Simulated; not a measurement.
# Fe2Dy2P2, r2SCAN +U: a self-consistent calculation at fixed positions

Program: an electronic-structure code (development build), plane waves with its own PAW datasets. The cell is disordered. It was generated, and needn't be a real material.

## Input

Lengths are in Å, energies in eV and positions fractional. Keys for the starting density, mixing and convergence are left out.

```yaml
crystal:
  lattice:
    - [5.076382, -0.115769, -0.253883]
    - [-0.029358, 5.222408, 0.223802]
    - [-0.000888, -0.296408, 4.699584]
  atoms:
    - { symbol: Fe, position: [0.10261, 0.81866, 0.978624] }
    - { symbol: Fe, position: [0.469168, 0.151359, 0.101037] }
    - { symbol: Dy, position: [0.637216, 0.656535, 0.272374] }
    - { symbol: Dy, position: [0.994955, 0.174775, 0.442409] }
    - { symbol: P, position: [0.151805, 0.678765, 0.500014] }
    - { symbol: P, position: [0.497088, 0.063276, 0.60697] }
kpoints:
  mp_grid: { grid: [4, 4, 4], shift: [0.5, 0.0, 0.0] }
magnetization:
  spin_polarized: false
scf:
  occupations: { method: fermi_dirac, width: 0.0111 }
hamiltonian:
  pseudopotentials: { kind: paw }
  xc: r2scan
  hubbard:
    projectors: all-electron-ortho-atomic
    sites:
      - { species: Dy, l: f, u_eff: 2.07 }
      - { species: Fe, l: d, u_eff: 6.1 }
basis:
  ecutwfc: 500
```

## Result

- Free energy: -31705.2205 eV per cell, -5284.2034 eV per atom (its zero depends on the PAW datasets)
- Energy extrapolated to zero smearing: -31705.2196 eV per cell
- Valence electrons: 82
- k-points at the start of the run: 32
- Spin: not polarised

Electrons near each atom are the smooth valence density's integral over a sphere (radii in Å: Fe 1.40, Dy 1.40, P 1.39). The spheres may overlap, only waves up to 11 Å⁻¹ are summed, and the values aren't ionic charges.

| Atom | Electrons |
|---|---|
| Fe 1 | 15.44 |
| Fe 2 | 15.60 |
| Dy 3 | 18.01 |
| Dy 4 | 18.01 |
| P 5 | 4.74 |
| P 6 | 4.66 |

Eigenvalues of the Hubbard occupation matrices (for one spin):

- Fe 1 3d: 0.04 0.48 0.95 0.96 0.97
- Fe 2 3d: 0.04 0.52 0.94 0.95 0.97
- Dy 3 4f: 0.01 0.01 0.80 0.99 0.99 1.00 1.00
- Dy 4 4f: 0.01 0.01 0.74 0.99 1.00 1.00 1.00

Long-wave Fourier components of the smooth valence density, as its integral over the cell times exp(-iG·r), in electrons:

| h k l | d, Å | Re | Im |
|---|---|---|---|
| 0 1 0 | 5.224 | 14.4 | 2.20 |
| 1 0 0 | 5.075 | 1.70 | -1.06 |
| 0 0 1 | 4.702 | 1.33 | -25.9 |
| 1 -1 0 | 3.699 | 7.51 | -10.8 |
| 1 1 0 | 3.584 | 3.74 | -8.20 |
| 1 0 -1 | 3.537 | -21.6 | -20.3 |
| 0 1 -1 | 3.533 | 5.18 | 8.31 |
| 0 1 1 | 3.458 | 5.71 | 14.5 |
| 1 0 1 | 3.368 | -1.01 | 1.89 |
| 1 -1 -1 | 2.937 | -11.3 | -16.6 |
| 1 1 -1 | 2.921 | 10.7 | 14.9 |
| 1 -1 1 | 2.879 | -8.81 | -41.4 |
| 1 1 1 | 2.785 | -13.2 | 27.0 |
| 0 2 0 | 2.612 | -21.1 | -23.4 |

A later search on this cell and these settings reached a lower state, so the state above isn't the ground state.
